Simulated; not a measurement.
# CoCl2, a composed functional: a self-consistent calculation at fixed positions

Program: an electronic-structure code (development build), plane waves with its own PAW datasets. The cell is a known structure type with other elements put in, then strained and with its atoms displaced. It was generated, and needn't be a real material.

## Input

Lengths are in Å, energies in eV and positions fractional. Keys for the starting density, mixing and convergence are left out.

```yaml
crystal:
  lattice:
    - [3.30368, -0.028876, -0.058331]
    - [-1.676847, 2.872779, 0.034192]
    - [-1.758167, 0.976968, 5.514879]
  atoms:
    - { symbol: Co, position: [0.990672, 0.000447, 0.96478] }
    - { symbol: Cl, position: [0.202784, 0.710547, 0.732312] }
    - { symbol: Cl, position: [0.737222, 0.236629, 0.23968] }
kpoints:
  mp_grid: { grid: [6, 6, 4], shift: [0.0, 0.5, 0.5] }
magnetization:
  spin_polarized: false
scf:
  occupations: { method: fermi_dirac }
  lower_state_search: "off"
hamiltonian:
  pseudopotentials: { kind: paw }
  xc:
    exchange: { pbe: { weight: 1.0, kappa: 0.854, mu: 0.1128 } }
    correlation: pbesol
basis:
  ecutwfc: 420
```

## Result

- Free energy: -7206.5328 eV per cell, -2402.1776 eV per atom (its zero depends on the PAW datasets)
- Energy extrapolated to zero smearing: -7206.4559 eV per cell
- Valence electrons: 31
- k-points at the start of the run: 72
- Spin: not polarised

Electrons near each atom are the smooth valence density's integral over a sphere (radii in Å: Co 1.39, Cl 1.28). The spheres may overlap, only waves up to 11 Å⁻¹ are summed, and the values aren't ionic charges.

| Atom | Electrons |
|---|---|
| Co 1 | 16.70 |
| Cl 2 | 6.27 |
| Cl 3 | 6.20 |

Long-wave Fourier components of the smooth valence density, as its integral over the cell times exp(-iG·r), in electrons:

| h k l | d, Å | Re | Im |
|---|---|---|---|
| 0 0 1 | 5.481 | 14.6 | 3.30 |
| 1 -1 -1 | 2.853 | 12.0 | -1.95 |
| 0 1 0 | 2.814 | 11.6 | -0.13 |
| 1 0 0 | 2.783 | 12.7 | 0.83 |
| 0 0 2 | 2.741 | 4.91 | 4.13 |
| 1 0 -1 | 2.707 | 5.90 | -2.54 |
| 0 1 1 | 2.702 | 5.94 | 1.10 |
| 1 -1 0 | 2.692 | 6.01 | 0.60 |
| 1 -1 -2 | 2.396 | 14.7 | -4.82 |
| 0 1 -1 | 2.343 | 14.9 | -2.10 |
| 1 0 1 | 2.304 | 14.3 | 4.09 |
| 1 0 -2 | 2.180 | 9.25 | -3.89 |
| 0 1 2 | 2.161 | 9.63 | 4.50 |
| 1 -1 1 | 2.133 | 9.83 | 2.85 |

This state isn't known to be the ground state.
